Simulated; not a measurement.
# K2As2Sn2, a composed functional: a self-consistent calculation at fixed positions

Program: an electronic-structure code (development build), plane waves with its own PAW datasets. The cell is a slab in vacuum. It was generated, and needn't be a real material.

## Input

Lengths are in Å, energies in eV and positions fractional. Keys for the starting density, mixing and convergence are left out.

```yaml
crystal:
  lattice:
    - [12.9339, 0.0, 0.0]
    - [-0.018571, 4.207426, 0.0]
    - [0.0, 0.0, 19.54678392]
  atoms:
    - { symbol: K, position: [0.9931, 0.403737, 0.51305841] }
    - { symbol: K, position: [0.488515, 0.90552, 0.56514586] }
    - { symbol: As, position: [0.681294, 0.372802, 0.49515489] }
    - { symbol: As, position: [0.178604, 0.875703, 0.56265158] }
    - { symbol: Sn, position: [0.263585, 0.892426, 0.44188182] }
    - { symbol: Sn, position: [0.782225, 0.923818, 0.43485415] }
kpoints:
  mp_grid: { grid: [2, 4, 1], shift: [0.5, 0.0, 0.0] }
magnetization:
  spin_polarized: false
scf:
  occupations: { method: fermi_dirac }
  lower_state_search: "off"
hamiltonian:
  pseudopotentials: { kind: paw }
  xc: { exchange: { rpw86: 0.73, pbe: 0.27 }, correlation: pbe }
efield:
  axis: 3
  dipole_correction: true
basis:
  ecutwfc: 420
```

## Result

- Free energy: -24981.1451 eV per cell, -4163.5242 eV per atom (its zero depends on the PAW datasets)
- Energy extrapolated to zero smearing: -24981.1072 eV per cell
- Valence electrons: 76
- k-points at the start of the run: 4
- Spin: not polarised

Electrons near each atom are the smooth valence density's integral over a sphere (radii in Å: K 1.40, As 1.40, Sn 1.40). The spheres may overlap, only waves up to 11 Å⁻¹ are summed, and the values aren't ionic charges.

| Atom | Electrons |
|---|---|
| K 1 | 7.81 |
| K 2 | 7.79 |
| As 3 | 13.90 |
| As 4 | 13.80 |
| Sn 5 | 12.08 |
| Sn 6 | 12.13 |

Long-wave Fourier components of the smooth valence density, as the integral over the cell of the density times exp(-iG·r), in electrons:

| h k l | d, Å | Re | Im |
|---|---|---|---|
| 0 0 1 | 19.547 | -70.9 | -1.00 |
| 1 0 0 | 12.934 | 1.87 | -0.40 |
| 1 0 1 | 10.786 | 4.31 | -1.02 |
| 1 0 -1 | 10.786 | -7.96 | 0.07 |
| 0 0 2 | 9.773 | 57.2 | 1.65 |
| 1 0 2 | 7.798 | -9.12 | 3.68 |
| 1 0 -2 | 7.798 | 12.5 | 2.10 |
| 0 0 3 | 6.516 | -38.5 | -1.81 |
| 2 0 0 | 6.467 | -25.8 | -12.6 |
| 2 0 1 | 6.140 | 29.8 | 21.3 |
| 2 0 -1 | 6.140 | 17.8 | 3.34 |
| 1 0 3 | 5.819 | 11.6 | -6.76 |
| 1 0 -3 | 5.819 | -14.7 | -5.67 |
| 2 0 2 | 5.393 | -28.8 | -27.5 |

This state isn't known to be the ground state.
